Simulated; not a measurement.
# Cl6Ga2, a composed functional: a self-consistent calculation at fixed positions

Program: an electronic-structure code (development build), plane waves with its own PAW datasets. The cell is a known structure type with other elements put in, at an estimated volume. It was generated, and needn't be a real material.

## Input

Lengths are in Å, energies in eV and positions fractional. Keys for the starting density, mixing and convergence are left out.

```yaml
crystal:
  lattice:
    - [3.20459, 5.550508, 0.0]
    - [-3.20459, 5.550508, 0.0]
    - [0.0, 0.0, 6.904627]
  atoms:
    - { symbol: Cl, position: [0.0455, 0.3308, 0.25] }
    - { symbol: Cl, position: [0.6692, 0.3763, 0.75] }
    - { symbol: Cl, position: [0.6237, 0.0455, 0.25] }
    - { symbol: Cl, position: [0.9545, 0.6692, 0.75] }
    - { symbol: Cl, position: [0.3308, 0.6237, 0.25] }
    - { symbol: Cl, position: [0.3763, 0.9545, 0.75] }
    - { symbol: Ga, position: [0.3333, 0.3334, 0.25] }
    - { symbol: Ga, position: [0.6666, 0.6667, 0.75] }
kpoints:
  mp_grid: { grid: [3, 3, 3], shift: [0.0, 0.0, 0.0] }
magnetization:
  spin_polarized: false
scf:
  occupations: { method: fermi_dirac, width: 0.1342 }
  lower_state_search: "off"
hamiltonian:
  pseudopotentials: { kind: paw }
  xc: { exchange: b88, correlation: pbe }
basis:
  ecutwfc: 420
```

## Result

- Free energy: -14087.5022 eV per cell, -1760.9378 eV per atom (its zero depends on the PAW datasets)
- Energy extrapolated to zero smearing: -14087.5022 eV per cell
- Valence electrons: 68
- k-points at the start of the run: 10
- Spin: not polarised

Electrons near each atom are the smooth valence density's integral over a sphere (radii in Å: Cl 1.28, Ga 1.40). The spheres may overlap, only waves up to 11 Å⁻¹ are summed, and the values aren't ionic charges.

| Atom | Electrons |
|---|---|
| Cl 1 | 6.54 |
| Cl 2 | 6.54 |
| Cl 3 | 6.54 |
| Cl 4 | 6.54 |
| Cl 5 | 6.55 |
| Cl 6 | 6.55 |
| Ga 7 | 14.10 |
| Ga 8 | 14.10 |

Long-wave Fourier components of the smooth valence density, as its integral over the cell times exp(-iG·r), in electrons:

| h k l | d, Å | Re | Im |
|---|---|---|---|
| 0 1 0 | 5.551 | -14.0 | 0.00 |
| 1 0 0 | 5.551 | -14.0 | 0.00 |
| 1 1 0 | 5.551 | -14.0 | 0.00 |
| 0 1 1 | 4.326 | -22.8 | 0.01 |
| 0 1 -1 | 4.326 | 22.8 | -0.01 |
| 1 0 1 | 4.326 | -22.8 | -0.01 |
| 1 0 -1 | 4.326 | 22.8 | 0.01 |
| 1 1 1 | 4.326 | 22.8 | 0.00 |
| 1 1 -1 | 4.326 | -22.8 | 0.00 |
| 0 0 2 | 3.452 | -44.5 | 0.00 |
| 1 -1 0 | 3.205 | 7.97 | 0.01 |
| 1 2 0 | 3.205 | 7.97 | -0.01 |
| 2 1 0 | 3.205 | 7.97 | 0.01 |
| 0 1 2 | 2.932 | 10.7 | 0.00 |

This state isn't known to be the ground state.
